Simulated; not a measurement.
# K2SeI6, PBE with spin-orbit coupling: a self-consistent calculation at fixed positions

Program: an electronic-structure code (development build), plane waves with its own PAW datasets. The cell is a known structure type with other elements put in, then strained and with its atoms displaced. It was generated, and needn't be a real material.

## Input

Lengths are in Å, energies in eV and positions fractional. Keys for the starting density, mixing and convergence are left out.

```yaml
crystal:
  lattice:
    - [0.000119, 5.600921, 5.578498]
    - [5.570335, 0.005016, 5.573601]
    - [5.588259, 5.613949, -0.012908]
  atoms:
    - { symbol: K, position: [0.216157, 0.284473, 0.248375] }
    - { symbol: K, position: [0.760086, 0.735232, 0.751234] }
    - { symbol: Se, position: [0.978927, 0.997337, 0.98855] }
    - { symbol: I, position: [0.746567, 0.233219, 0.257285] }
    - { symbol: I, position: [0.24219, 0.725598, 0.240332] }
    - { symbol: I, position: [0.251434, 0.759257, 0.75093] }
    - { symbol: I, position: [0.742197, 0.261042, 0.770928] }
    - { symbol: I, position: [0.279929, 0.251636, 0.733827] }
    - { symbol: I, position: [0.763884, 0.753317, 0.242141] }
kpoints:
  mp_grid: { grid: [3, 3, 3], shift: [0.5, 0.0, 0.5] }
magnetization:
  noncollinear: true
  spin_orbit: true
scf:
  occupations: { method: fermi_dirac, width: 0.0801 }
hamiltonian:
  pseudopotentials: { kind: paw_fr }
  xc: pbe
basis:
  ecutwfc: 420
```

## Result

- Free energy: -53645.6414 eV per cell, -5960.6268 eV per atom (its zero depends on the PAW datasets)
- Energy extrapolated to zero smearing: -53645.6399 eV per cell
- Valence electrons: 136
- k-points at the start of the run: 14
- Spin: spinor wavefunctions, with every site's spin moment under 0.01 μB

Electrons near each atom are the smooth valence density's integral over a sphere (radii in Å: K 1.40, Se 1.40, I 1.40). The spheres may overlap, only waves up to 11 Å⁻¹ are summed, and the values aren't ionic charges.

| Atom | Electrons |
|---|---|
| K 1 | 7.79 |
| K 2 | 7.78 |
| Se 3 | 14.91 |
| I 4 | 15.07 |
| I 5 | 15.08 |
| I 6 | 15.10 |
| I 7 | 15.12 |
| I 8 | 15.06 |
| I 9 | 15.11 |

Long-wave Fourier components of the smooth valence density, as its integral over the cell times exp(-iG·r), in electrons:

| h k l | d, Å | Re | Im |
|---|---|---|---|
| 0 0 1 | 6.470 | 16.0 | 0.86 |
| 1 1 1 | 6.450 | 22.1 | 3.27 |
| 1 0 0 | 6.450 | 14.4 | 2.05 |
| 0 1 0 | 6.443 | 11.3 | 0.23 |
| 1 0 1 | 5.605 | 28.1 | -1.01 |
| 1 1 0 | 5.582 | 27.9 | 9.74 |
| 0 1 1 | 5.579 | 27.6 | 4.09 |
| 1 1 2 | 3.961 | 0.48 | 3.75 |
| 0 1 -1 | 3.958 | -0.43 | 0.07 |
| 1 0 -1 | 3.953 | 0.06 | 8.13 |
| 2 1 1 | 3.953 | 0.09 | 8.37 |
| 1 -1 0 | 3.948 | -0.98 | 0.33 |
| 1 2 1 | 3.940 | -1.63 | 6.22 |
| 1 0 2 | 3.382 | 4.51 | 3.14 |

This state isn't known to be the ground state.
